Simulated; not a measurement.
# Re2Pt2I4Br2Sn, PBE: a self-consistent calculation at fixed positions

Program: an electronic-structure code (development build), plane waves with its own PAW datasets. The cell is a crystal's, with a point defect. It was generated, and needn't be a real material.

## Input

Lengths are in Å, energies in eV and positions fractional. Keys for the starting density, mixing and convergence are left out.

```yaml
crystal:
  lattice:
    - [5.292908, -0.015017, 0.040423]
    - [-0.040528, 14.584766, 0.200865]
    - [-0.154893, 0.06816, 4.94507]
  atoms:
    - { symbol: Re, position: [0.992051, 0.002717, 0.51266] }
    - { symbol: Re, position: [0.026653, 0.508891, 0.506088] }
    - { symbol: Pt, position: [0.403171, 0.245606, 0.484875] }
    - { symbol: Pt, position: [0.637465, 0.75533, 0.497252] }
    - { symbol: I, position: [0.978712, 0.133367, 0.054282] }
    - { symbol: I, position: [0.039376, 0.642223, 0.992666] }
    - { symbol: I, position: [0.003342, 0.860423, 0.998929] }
    - { symbol: I, position: [0.9467, 0.365605, 0.981449] }
    - { symbol: Br, position: [0.52137, 0.010633, 0.490364] }
    - { symbol: Br, position: [0.457463, 0.493293, 0.521095] }
    - { symbol: Sn, position: [0.503877, 0.610711, 0.877311] }
kpoints:
  mp_grid: { grid: [4, 2, 4], shift: [0.0, 0.0, 0.5] }
magnetization:
  spin_polarized: false
scf:
  occupations: { method: fermi_dirac }
  lower_state_search: "off"
hamiltonian:
  pseudopotentials: { kind: paw }
  xc: pbe
basis:
  ecutwfc: 420
```

## Result

- Free energy: -88408.4267 eV per cell, -8037.1297 eV per atom (its zero depends on the PAW datasets)
- Energy extrapolated to zero smearing: -88408.0916 eV per cell
- Valence electrons: 162
- k-points at the start of the run: 16
- Spin: not polarised

Electrons near each atom are the smooth valence density's integral over a sphere (radii in Å: Re 1.40, Pt 1.40, I 1.40, Br 1.40, Sn 1.40). The spheres may overlap, only waves up to 11 Å⁻¹ are summed, and the values aren't ionic charges.

| Atom | Electrons |
|---|---|
| Re 1 | 13.09 |
| Re 2 | 13.31 |
| Pt 3 | 16.49 |
| Pt 4 | 16.61 |
| I 5 | 14.95 |
| I 6 | 15.09 |
| I 7 | 14.95 |
| I 8 | 14.94 |
| Br 9 | 6.04 |
| Br 10 | 6.32 |
| Sn 11 | 12.31 |

Long-wave Fourier components of the smooth valence density, as its integral over the cell times exp(-iG·r), in electrons:

| h k l | d, Å | Re | Im |
|---|---|---|---|
| 0 1 0 | 14.581 | -8.98 | 9.46 |
| 0 2 0 | 7.290 | -1.72 | -14.1 |
| 1 0 0 | 5.292 | 34.8 | 3.82 |
| 1 -1 0 | 4.982 | 21.0 | 7.18 |
| 1 1 0 | 4.966 | -3.65 | 2.09 |
| 0 0 1 | 4.945 | -1.07 | 5.51 |
| 0 3 0 | 4.860 | 3.27 | 6.13 |
| 0 1 1 | 4.722 | -15.7 | -4.45 |
| 0 1 -1 | 4.644 | 1.78 | 16.7 |
| 1 -2 0 | 4.292 | 29.9 | -13.2 |
| 1 2 0 | 4.272 | 17.6 | 4.40 |
| 0 2 1 | 4.146 | -7.00 | -0.19 |
| 0 2 -1 | 4.041 | -10.0 | -8.90 |
| 1 0 -1 | 3.656 | 44.9 | 8.10 |

This state isn't known to be the ground state.
